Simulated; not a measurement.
# P2Tl2O8, a composed functional: a self-consistent calculation at fixed positions

Program: an electronic-structure code (development build), plane waves with its own PAW datasets. The cell is a known structure type with other elements put in, at an estimated volume, with no exact symmetry. It was generated, and needn't be a real material.

## Input

Lengths are in Å, energies in eV and positions fractional. Keys for the starting density, mixing and convergence are left out.

```yaml
crystal:
  lattice:
    - [2.65966168, 3.93132449, 0.00142629]
    - [2.66647124, -3.93591141, -0.0108022]
    - [0.01228891, -0.01079526, -6.94981397]
  atoms:
    - { symbol: P, position: [0.36838, 0.661586, 0.742796] }
    - { symbol: P, position: [0.664915, 0.360818, 0.262707] }
    - { symbol: Tl, position: [0.991367, 0.998541, 0.002753] }
    - { symbol: Tl, position: [0.005936, 0.999245, 0.490707] }
    - { symbol: O, position: [0.736597, 0.765018, 0.748495] }
    - { symbol: O, position: [0.284302, 0.229763, 0.251644] }
    - { symbol: O, position: [0.755129, 0.708325, 0.237969] }
    - { symbol: O, position: [0.211176, 0.295512, 0.750737] }
    - { symbol: O, position: [0.245436, 0.744256, 0.930571] }
    - { symbol: O, position: [0.731062, 0.232528, 0.442992] }
    - { symbol: O, position: [0.739687, 0.232797, 0.060548] }
    - { symbol: O, position: [0.260543, 0.756945, 0.567184] }
kpoints:
  mp_grid: { grid: [4, 4, 3], shift: [0.5, 0.5, 0.0] }
magnetization:
  spin_polarized: false
scf:
  occupations: { method: gaussian, width: 0.0648 }
  lower_state_search: "off"
hamiltonian:
  pseudopotentials: { kind: paw }
  xc: { exchange: { pbe: 0.82, slater: 0.18 }, correlation: pbe }
basis:
  ecutwfc: 420
```

## Result

- Free energy: -28749.4447 eV per cell, -2395.7871 eV per atom (its zero depends on the PAW datasets)
- Energy extrapolated to zero smearing: -28749.4447 eV per cell
- Valence electrons: 84
- k-points at the start of the run: 24
- Spin: not polarised

Electrons near each atom are the smooth valence density's integral over a sphere (radii in Å: P 1.39, Tl 1.40, O 0.95). The spheres may overlap, only waves up to 11 Å⁻¹ are summed, and the values aren't ionic charges.

| Atom | Electrons |
|---|---|
| P 1 | 9.39 |
| P 2 | 9.00 |
| Tl 3 | 11.63 |
| Tl 4 | 11.56 |
| O 5 | 5.81 |
| O 6 | 5.80 |
| O 7 | 5.89 |
| O 8 | 5.83 |
| O 9 | 5.90 |
| O 10 | 5.97 |
| O 11 | 5.85 |
| O 12 | 6.02 |

Long-wave Fourier components of the smooth valence density, as its integral over the cell times exp(-iG·r), in electrons:

| h k l | d, Å | Re | Im |
|---|---|---|---|
| 0 0 1 | 6.950 | -0.13 | -0.12 |
| 0 1 0 | 4.414 | 14.7 | 0.42 |
| 1 0 0 | 4.407 | 13.9 | 0.59 |
| 1 -1 0 | 3.934 | 14.2 | 0.72 |
| 0 1 1 | 3.734 | -12.0 | -0.65 |
| 1 0 1 | 3.724 | 12.1 | 2.03 |
| 1 0 -1 | 3.720 | -10.3 | 0.05 |
| 0 1 -1 | 3.718 | 11.3 | 1.53 |
| 0 0 2 | 3.475 | 5.78 | 0.02 |
| 1 -1 -1 | 3.428 | 10.4 | 2.07 |
| 1 -1 1 | 3.419 | -9.53 | -0.45 |
| 0 1 2 | 2.736 | 16.7 | -0.32 |
| 1 0 2 | 2.730 | 14.0 | 1.12 |
| 1 0 -2 | 2.727 | 12.4 | -0.12 |

This state isn't known to be the ground state.
